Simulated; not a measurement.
# Sr2N4H8, a composed functional: a self-consistent calculation at fixed positions

Program: an electronic-structure code (development build), plane waves with its own PAW datasets. The cell is strained, with displaced atoms. It was generated, and needn't be a real material.

## Input

Lengths are in Å, energies in eV and positions fractional. Keys for the starting density, mixing and convergence are left out.

```yaml
crystal:
  lattice:
    - [-0.050048, 5.506969, 0.026506]
    - [5.465487, -0.050048, -0.049884]
    - [2.75764, 2.701935, -5.413651]
  atoms:
    - { symbol: Sr, position: [0.99417, 0.00293, 0.99742] }
    - { symbol: Sr, position: [0.76451, 0.258914, 0.48882] }
    - { symbol: "N", position: [0.239353, 0.22373, 0.526163] }
    - { symbol: "N", position: [0.993135, 0.516511, 0.999923] }
    - { symbol: "N", position: [0.50593, 0.013165, 0.977251] }
    - { symbol: "N", position: [0.759778, 0.74602, 0.477995] }
    - { symbol: H, position: [0.852913, 0.698528, 0.602925] }
    - { symbol: H, position: [0.460584, 0.788324, 0.104056] }
    - { symbol: H, position: [0.542215, 0.690979, 0.601016] }
    - { symbol: H, position: [0.454854, 0.123537, 0.097267] }
    - { symbol: H, position: [0.887451, 0.56123, 0.902807] }
    - { symbol: H, position: [0.291673, 0.15704, 0.400471] }
    - { symbol: H, position: [0.220851, 0.54828, 0.896407] }
    - { symbol: H, position: [0.293367, 0.467395, 0.40819] }
kpoints:
  mp_grid: { grid: [4, 4, 4], shift: [0.5, 0.0, 0.0] }
magnetization:
  spin_polarized: false
scf:
  occupations: { method: fermi_dirac }
  lower_state_search: "off"
hamiltonian:
  pseudopotentials: { kind: paw }
  xc:
    exchange: { pbe: { weight: 1.0, kappa: 0.515, mu: 0.1264 } }
    correlation: lda
basis:
  ecutwfc: 420
```

## Result

- Free energy: -8725.4202 eV per cell, -623.2443 eV per atom (its zero depends on the PAW datasets)
- Energy extrapolated to zero smearing: -8725.4202 eV per cell
- Valence electrons: 48
- k-points at the start of the run: 32
- Spin: not polarised

Electrons near each atom are the smooth valence density's integral over a sphere (radii in Å: Sr 1.40, N 1.02, H 0.66). The spheres may overlap, only waves up to 11 Å⁻¹ are summed, and the values aren't ionic charges.

| Atom | Electrons |
|---|---|
| Sr 1 | 8.08 |
| Sr 2 | 8.06 |
| N 3 | 5.12 |
| N 4 | 5.17 |
| N 5 | 5.02 |
| N 6 | 5.11 |
| H 7 | 0.86 |
| H 8 | 0.82 |
| H 9 | 0.85 |
| H 10 | 0.78 |
| H 11 | 1.01 |
| H 12 | 1.03 |
| H 13 | 0.79 |
| H 14 | 0.74 |

Long-wave Fourier components of the smooth valence density, as its integral over the cell times exp(-iG·r), in electrons:

| h k l | d, Å | Re | Im |
|---|---|---|---|
| 0 0 1 | 5.401 | 0.04 | 0.44 |
| 1 0 0 | 4.925 | 7.02 | 6.46 |
| 0 1 1 | 4.912 | 6.51 | 6.62 |
| 1 0 1 | 4.887 | 6.45 | -5.68 |
| 0 1 0 | 4.840 | 5.85 | -5.73 |
| 1 -1 0 | 3.914 | 0.23 | -0.97 |
| 1 1 1 | 3.844 | 0.01 | 1.62 |
| 1 -1 -1 | 3.200 | -6.90 | -0.09 |
| 1 1 2 | 3.141 | -6.83 | -0.59 |
| 1 -1 1 | 3.140 | -6.63 | 0.01 |
| 1 1 0 | 3.123 | -6.76 | -0.60 |
| 0 1 2 | 3.032 | 4.40 | -4.79 |
| 1 0 -1 | 3.027 | 3.53 | -4.75 |
| 1 0 2 | 3.001 | 4.07 | 5.42 |

This state isn't known to be the ground state.
